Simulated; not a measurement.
# Fe2Cl4, PBE: a self-consistent calculation at fixed positions

Program: an electronic-structure code (development build), plane waves with its own PAW datasets. The cell is a known structure type with other elements put in, at an estimated volume. It was generated, and needn't be a real material.

## Input

Lengths are in Å, energies in eV and positions fractional. Keys for the starting density, mixing and convergence are left out.

```yaml
crystal:
  lattice:
    - [5.77713763, 0.0, 0.0]
    - [0.0, 5.77713763, 0.0]
    - [0.0, 0.0, 3.79761111]
  atoms:
    - { symbol: Fe, position: [0.0, 0.0, 0.0], spin: 4.0 }
    - { symbol: Fe, position: [0.5, 0.5, 0.5], spin: -4.0 }
    - { symbol: Cl, position: [0.304, 0.304, 0.0] }
    - { symbol: Cl, position: [0.696, 0.696, 0.0] }
    - { symbol: Cl, position: [0.804, 0.196, 0.5] }
    - { symbol: Cl, position: [0.196, 0.804, 0.5] }
kpoints:
  mp_grid: { grid: [3, 3, 5], shift: [0.0, 0.0, 0.5] }
magnetization:
  spin_polarized: true
scf:
  occupations: { method: fermi_dirac, width: 0.0101 }
hamiltonian:
  pseudopotentials: { kind: paw }
  xc: pbe
basis:
  ecutwfc: 420
```

## Result

- Free energy: -13282.9706 eV per cell, -2213.8284 eV per atom (its zero depends on the PAW datasets)
- Energy extrapolated to zero smearing: -13282.9706 eV per cell
- Valence electrons: 60
- k-points at the start of the run: 12
- Spin: collinear
- Total spin moment of the cell: about 0.0 μB

Electrons near each atom are the smooth valence density's integral over a sphere (radii in Å: Fe 1.40, Cl 1.28). The spheres may overlap, only waves up to 11 Å⁻¹ are summed, and the values aren't ionic charges. The spin moments are the program's own, from other spheres that don't overlap.

| Atom | Electrons | Spin moment, μB |
|---|---|---|
| Fe 1 | 15.09 | 3.38 |
| Fe 2 | 15.09 | -3.38 |
| Cl 3 | 6.25 | -0.02 |
| Cl 4 | 6.25 | -0.02 |
| Cl 5 | 6.25 | 0.03 |
| Cl 6 | 6.25 | 0.03 |

Long-wave Fourier components of the smooth valence density, as the integral over the cell of the density times exp(-iG·r), in electrons:

| h k l | d, Å | Re | Im |
|---|---|---|---|
| 1 1 0 | 4.085 | 27.9 | 0.00 |
| 1 -1 0 | 4.085 | 27.9 | 0.00 |
| 0 1 1 | 3.173 | 18.2 | 0.00 |
| 0 1 -1 | 3.173 | 18.2 | 0.00 |
| 1 0 1 | 3.173 | 18.2 | 0.00 |
| 1 0 -1 | 3.173 | 18.2 | 0.00 |
| 0 2 0 | 2.889 | 11.9 | 0.00 |
| 2 0 0 | 2.889 | 11.9 | 0.00 |
| 1 1 1 | 2.781 | -11.0 | 0.00 |
| 1 1 -1 | 2.781 | -11.0 | 0.00 |
| 1 -1 1 | 2.781 | 11.0 | 0.00 |
| 1 -1 -1 | 2.781 | 11.0 | 0.00 |
| 1 2 0 | 2.584 | 6.63 | 0.00 |
| 1 -2 0 | 2.584 | -6.63 | 0.00 |

This state isn't known to be the ground state.
